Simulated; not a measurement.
# Br2N2Hf2, revPBE: a self-consistent calculation at fixed positions

Program: an electronic-structure code (development build), plane waves with its own PAW datasets. The cell matches entry 1532008 of the Crystallography Open Database, at 1.015 times its volume per atom.

## Input

Lengths are in Å, energies in eV and positions fractional. Keys for the starting density, mixing and convergence are left out.

```yaml
crystal:
  lattice:
    - [4.137124, 0.0, 0.0]
    - [0.0, 3.57874, 0.0]
    - [0.0, 0.0, 8.687306]
  atoms:
    - { symbol: Br, position: [0.25, 0.25, 0.3393] }
    - { symbol: Br, position: [0.75, 0.75, 0.6607] }
    - { symbol: "N", position: [0.25, 0.25, 0.959] }
    - { symbol: "N", position: [0.75, 0.75, 0.041] }
    - { symbol: Hf, position: [0.25, 0.75, 0.1] }
    - { symbol: Hf, position: [0.75, 0.25, 0.9] }
kpoints:
  mp_grid: { grid: [4, 5, 2], shift: [0.5, 0.0, 0.5] }
magnetization:
  spin_polarized: false
scf:
  occupations: { method: fermi_dirac }
  lower_state_search: "off"
hamiltonian:
  pseudopotentials: { kind: paw }
  xc: revpbe
basis:
  ecutwfc: 420
```

## Result

- Free energy: -37815.7480 eV per cell, -6302.6247 eV per atom (its zero depends on the PAW datasets)
- Energy extrapolated to zero smearing: -37815.7480 eV per cell
- Valence electrons: 76
- k-points at the start of the run: 6
- Spin: not polarised

Electrons near each atom are the smooth valence density's integral over a sphere (radii in Å: Br 1.40, N 1.02, Hf 1.40). The spheres may overlap, only waves up to 11 Å⁻¹ are summed, and the values aren't ionic charges.

| Atom | Electrons |
|---|---|
| Br 1 | 6.14 |
| Br 2 | 6.14 |
| N 3 | 5.06 |
| N 4 | 5.06 |
| Hf 5 | 24.20 |
| Hf 6 | 24.20 |

Long-wave Fourier components of the smooth valence density, as its integral over the cell times exp(-iG·r), in electrons:

| h k l | d, Å | Re | Im |
|---|---|---|---|
| 0 0 1 | 8.687 | 42.1 | 0.00 |
| 0 0 2 | 4.344 | 16.4 | 0.00 |
| 1 0 1 | 3.735 | -27.6 | 0.00 |
| 1 0 -1 | 3.735 | 27.6 | 0.00 |
| 0 1 1 | 3.309 | 17.7 | 0.00 |
| 0 1 -1 | 3.309 | -17.7 | 0.00 |
| 1 0 2 | 2.996 | -24.4 | 0.00 |
| 1 0 -2 | 2.996 | 24.4 | 0.00 |
| 0 0 3 | 2.896 | -0.07 | 0.00 |
| 0 1 2 | 2.762 | 38.8 | 0.00 |
| 0 1 -2 | 2.762 | -38.8 | 0.00 |
| 1 1 0 | 2.707 | 21.2 | 0.00 |
| 1 -1 0 | 2.707 | -21.2 | 0.00 |
| 1 1 1 | 2.584 | 21.4 | 0.00 |

This state isn't known to be the ground state.
